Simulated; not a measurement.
# Zn7F16, PBE: a self-consistent calculation at fixed positions

Program: an electronic-structure code (development build), plane waves with its own PAW datasets. The cell is a crystal's, with a point defect. It was generated, and needn't be a real material.

## Input

Lengths are in Å, energies in eV and positions fractional. Keys for the starting density, mixing and convergence are left out.

```yaml
crystal:
  lattice:
    - [4.6659713, 4.6659713, 0.0]
    - [-4.6659713, 4.6659713, 0.0]
    - [0.0, 0.0, 6.15908212]
  atoms:
    - { symbol: Zn, position: [0.0, 0.0, 0.5] }
    - { symbol: Zn, position: [0.5, 0.5, 0.0] }
    - { symbol: Zn, position: [0.5, 0.5, 0.5] }
    - { symbol: Zn, position: [0.5, 0.0, 0.25] }
    - { symbol: Zn, position: [0.5, 0.0, 0.75] }
    - { symbol: Zn, position: [0.0, 0.5, 0.25] }
    - { symbol: Zn, position: [0.0, 0.5, 0.75] }
    - { symbol: F, position: [0.304, 0.0, 0.0], spin: 0.1667 }
    - { symbol: F, position: [0.304, 0.0, 0.5] }
    - { symbol: F, position: [0.804, 0.5, 0.0] }
    - { symbol: F, position: [0.804, 0.5, 0.5] }
    - { symbol: F, position: [0.696, 0.0, 0.0], spin: 0.1667 }
    - { symbol: F, position: [0.696, 0.0, 0.5] }
    - { symbol: F, position: [0.196, 0.5, 0.0] }
    - { symbol: F, position: [0.196, 0.5, 0.5] }
    - { symbol: F, position: [0.5, 0.696, 0.25] }
    - { symbol: F, position: [0.5, 0.696, 0.75] }
    - { symbol: F, position: [0.0, 0.196, 0.25], spin: 0.1667 }
    - { symbol: F, position: [0.0, 0.196, 0.75], spin: 0.1667 }
    - { symbol: F, position: [0.5, 0.304, 0.25] }
    - { symbol: F, position: [0.5, 0.304, 0.75] }
    - { symbol: F, position: [0.0, 0.804, 0.25], spin: 0.1667 }
    - { symbol: F, position: [0.0, 0.804, 0.75], spin: 0.1667 }
kpoints:
  mp_grid: { grid: [3, 3, 3], shift: [0.0, 0.0, 0.5] }
magnetization:
  spin_polarized: true
scf:
  occupations: { method: fermi_dirac, width: 0.0512 }
hamiltonian:
  pseudopotentials: { kind: paw }
  xc: pbe
basis:
  ecutwfc: 420
total_charge: -1
```

## Result

- Free energy: -36166.3024 eV per cell, -1572.4479 eV per atom (its zero depends on the PAW datasets)
- Energy extrapolated to zero smearing: -36166.2659 eV per cell
- Valence electrons: 197
- k-points at the start of the run: 8
- Spin: collinear
- Total spin moment of the cell: about 0.9 μB

Electrons near each atom are the smooth valence density's integral over a sphere (radii in Å: Zn 1.40, F 0.96). The spheres may overlap, only waves up to 11 Å⁻¹ are summed, and the values aren't ionic charges. The spin moments are the program's own, from other spheres that don't overlap.

| Atom | Electrons | Spin moment, μB |
|---|---|---|
| Zn 1 | 11.66 | 0.09 |
| Zn 2 | 11.71 | 0.00 |
| Zn 3 | 11.75 | 0.00 |
| Zn 4 | 11.72 | 0.03 |
| Zn 5 | 11.72 | 0.03 |
| Zn 6 | 11.71 | 0.04 |
| Zn 7 | 11.71 | 0.04 |
| F 8 | 6.66 | 0.11 |
| F 9 | 6.75 | 0.01 |
| F 10 | 6.75 | 0.01 |
| F 11 | 6.76 | 0.01 |
| F 12 | 6.66 | 0.11 |
| F 13 | 6.75 | 0.01 |
| F 14 | 6.75 | 0.01 |
| F 15 | 6.76 | 0.01 |
| F 16 | 6.76 | 0.00 |
| F 17 | 6.76 | 0.00 |
| F 18 | 6.67 | 0.09 |
| F 19 | 6.67 | 0.09 |
| F 20 | 6.76 | 0.00 |
| F 21 | 6.76 | 0.00 |
| F 22 | 6.67 | 0.09 |
| F 23 | 6.67 | 0.09 |

Long-wave Fourier components of the smooth valence density, as its integral over the cell times exp(-iG·r), in electrons:

| h k l | d, Å | Re | Im |
|---|---|---|---|
| 0 1 0 | 6.599 | -10.6 | 0.00 |
| 1 0 0 | 6.599 | -10.6 | 0.00 |
| 0 0 1 | 6.159 | -10.4 | 0.00 |
| 1 1 0 | 4.666 | -9.86 | 0.00 |
| 1 -1 0 | 4.666 | -9.86 | 0.00 |
| 0 1 1 | 4.503 | -9.63 | 0.00 |
| 0 1 -1 | 4.503 | -9.63 | 0.00 |
| 1 0 1 | 4.503 | -9.77 | 0.00 |
| 1 0 -1 | 4.503 | -9.77 | 0.00 |
| 1 1 1 | 3.719 | -9.12 | 0.00 |
| 1 1 -1 | 3.719 | -9.12 | 0.00 |
| 1 -1 1 | 3.719 | -9.12 | 0.00 |
| 1 -1 -1 | 3.719 | -9.12 | 0.00 |
| 0 2 0 | 3.299 | 71.1 | 0.00 |

This state isn't known to be the ground state.
